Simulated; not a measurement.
# Ge4Mn3Dy4, r2SCAN: a self-consistent calculation at fixed positions

Program: an electronic-structure code (development build), plane waves with its own PAW datasets. The cell is a crystal's, with a point defect. It was generated, and needn't be a real material.

## Input

Lengths are in Å, energies in eV and positions fractional. Keys for the starting density, mixing and convergence are left out.

```yaml
crystal:
  lattice:
    - [7.039713, -0.027844, -0.000795]
    - [-0.016199, 4.099019, 0.022472]
    - [-0.000914, 0.044416, 8.157887]
  atoms:
    - { symbol: Ge, position: [0.26922, 0.294171, 0.335568] }
    - { symbol: Ge, position: [0.213792, 0.766831, 0.869866] }
    - { symbol: Ge, position: [0.741269, 0.30191, 0.139008] }
    - { symbol: Ge, position: [0.701155, 0.755839, 0.616733] }
    - { symbol: Mn, position: [0.082232, 0.215661, 0.090673] }
    - { symbol: Mn, position: [0.400235, 0.793139, 0.589001] }
    - { symbol: Mn, position: [0.63893, 0.295966, 0.390709] }
    - { symbol: Dy, position: [0.00625, 0.225123, 0.715005] }
    - { symbol: Dy, position: [0.466061, 0.745221, 0.185837] }
    - { symbol: Dy, position: [0.515364, 0.223338, 0.78959] }
    - { symbol: Dy, position: [0.978813, 0.730018, 0.338894] }
kpoints:
  mp_grid: { grid: [3, 5, 3], shift: [0.0, 0.0, 0.5] }
magnetization:
  spin_polarized: false
scf:
  occupations: { method: fermi_dirac }
  lower_state_search: standard
hamiltonian:
  pseudopotentials: { kind: paw }
  xc: r2scan
basis:
  ecutwfc: 500
```

## Result

- Free energy: -71375.3577 eV per cell, -6488.6689 eV per atom (its zero depends on the PAW datasets)
- Energy extrapolated to zero smearing: -71374.6752 eV per cell
- Valence electrons: 181
- k-points at the start of the run: 23
- Spin: not polarised

Electrons near each atom are the smooth valence density's integral over a sphere (radii in Å: Ge 1.40, Mn 1.40, Dy 1.40). The spheres may overlap, only waves up to 11 Å⁻¹ are summed, and the values aren't ionic charges.

| Atom | Electrons |
|---|---|
| Ge 1 | 13.23 |
| Ge 2 | 13.07 |
| Ge 3 | 13.35 |
| Ge 4 | 13.40 |
| Mn 5 | 14.36 |
| Mn 6 | 14.65 |
| Mn 7 | 14.61 |
| Dy 8 | 17.87 |
| Dy 9 | 18.01 |
| Dy 10 | 17.99 |
| Dy 11 | 17.89 |

Long-wave Fourier components of the smooth valence density, as its integral over the cell times exp(-iG·r), in electrons:

| h k l | d, Å | Re | Im |
|---|---|---|---|
| 0 0 1 | 8.158 | -12.1 | -8.89 |
| 1 0 0 | 7.040 | -11.1 | -5.01 |
| 1 0 -1 | 5.330 | 2.80 | -7.54 |
| 1 0 1 | 5.329 | 12.0 | -15.7 |
| 0 1 0 | 4.099 | -0.21 | -10.5 |
| 0 0 2 | 4.079 | -38.4 | -7.78 |
| 0 1 1 | 3.679 | 4.27 | 0.65 |
| 0 1 -1 | 3.647 | 1.10 | -29.8 |
| 1 -1 0 | 3.554 | -10.3 | 3.79 |
| 1 1 0 | 3.530 | 12.2 | -17.3 |
| 1 0 -2 | 3.529 | -13.7 | -5.06 |
| 1 0 2 | 3.529 | 17.7 | 8.91 |
| 2 0 0 | 3.520 | 22.4 | -13.8 |
| 1 -1 -1 | 3.270 | -3.27 | 11.4 |

This state isn't known to be the ground state.
